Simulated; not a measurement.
# PbTe, a composed functional: a self-consistent calculation at fixed positions

Program: an electronic-structure code (development build), plane waves with its own PAW datasets. The cell is a known structure type with other elements put in, at an estimated volume. It was generated, and needn't be a real material.

## Input

Lengths are in Å, energies in eV and positions fractional. Keys for the starting density, mixing and convergence are left out.

```yaml
crystal:
  lattice:
    - [0.0, 3.148168, 3.148168]
    - [3.148168, 0.0, 3.148168]
    - [3.148168, 3.148168, 0.0]
  atoms:
    - { symbol: Pb, position: [0.0, 0.0, 0.0] }
    - { symbol: Te, position: [0.5, 0.5, 0.5] }
kpoints:
  mp_grid: { grid: [5, 5, 5], shift: [0.0, 0.0, 0.0] }
magnetization:
  spin_polarized: false
scf:
  occupations: { method: gaussian, width: 0.2597 }
  lower_state_search: "off"
hamiltonian:
  pseudopotentials: { kind: paw }
  xc: { exchange: { slater: 0.19, pbe: 0.81 }, correlation: pbesol }
basis:
  ecutwfc: 420
```

## Result

- Free energy: -18796.9271 eV per cell, -9398.4636 eV per atom (its zero depends on the PAW datasets)
- Energy extrapolated to zero smearing: -18796.9270 eV per cell
- Valence electrons: 30
- k-points at the start of the run: 10
- Spin: not polarised

Electrons near each atom are the smooth valence density's integral over a sphere (radii in Å: Pb 1.40, Te 1.40). The spheres may overlap, only waves up to 11 Å⁻¹ are summed, and the values aren't ionic charges.

| Atom | Electrons |
|---|---|
| Pb 1 | 11.94 |
| Te 2 | 14.16 |

Long-wave Fourier components of the smooth valence density, as its integral over the cell times exp(-iG·r), in electrons:

| h k l | d, Å | Re | Im |
|---|---|---|---|
| 0 0 1 | 3.635 | -2.07 | 0.00 |
| 0 1 0 | 3.635 | -2.07 | 0.00 |
| 1 0 0 | 3.635 | -2.07 | 0.00 |
| 1 1 1 | 3.635 | -2.07 | 0.00 |
| 0 1 1 | 3.148 | 17.6 | 0.00 |
| 1 0 1 | 3.148 | 17.6 | 0.00 |
| 1 1 0 | 3.148 | 17.6 | 0.00 |
| 0 1 -1 | 2.226 | 11.9 | 0.00 |
| 1 0 -1 | 2.226 | 11.9 | 0.00 |
| 1 1 2 | 2.226 | 11.9 | 0.00 |
| 1 2 1 | 2.226 | 11.9 | 0.00 |
| 1 -1 0 | 2.226 | 11.9 | 0.00 |
| 2 1 1 | 2.226 | 11.9 | 0.00 |
| 0 1 2 | 1.898 | -1.65 | 0.00 |

This state isn't known to be the ground state.
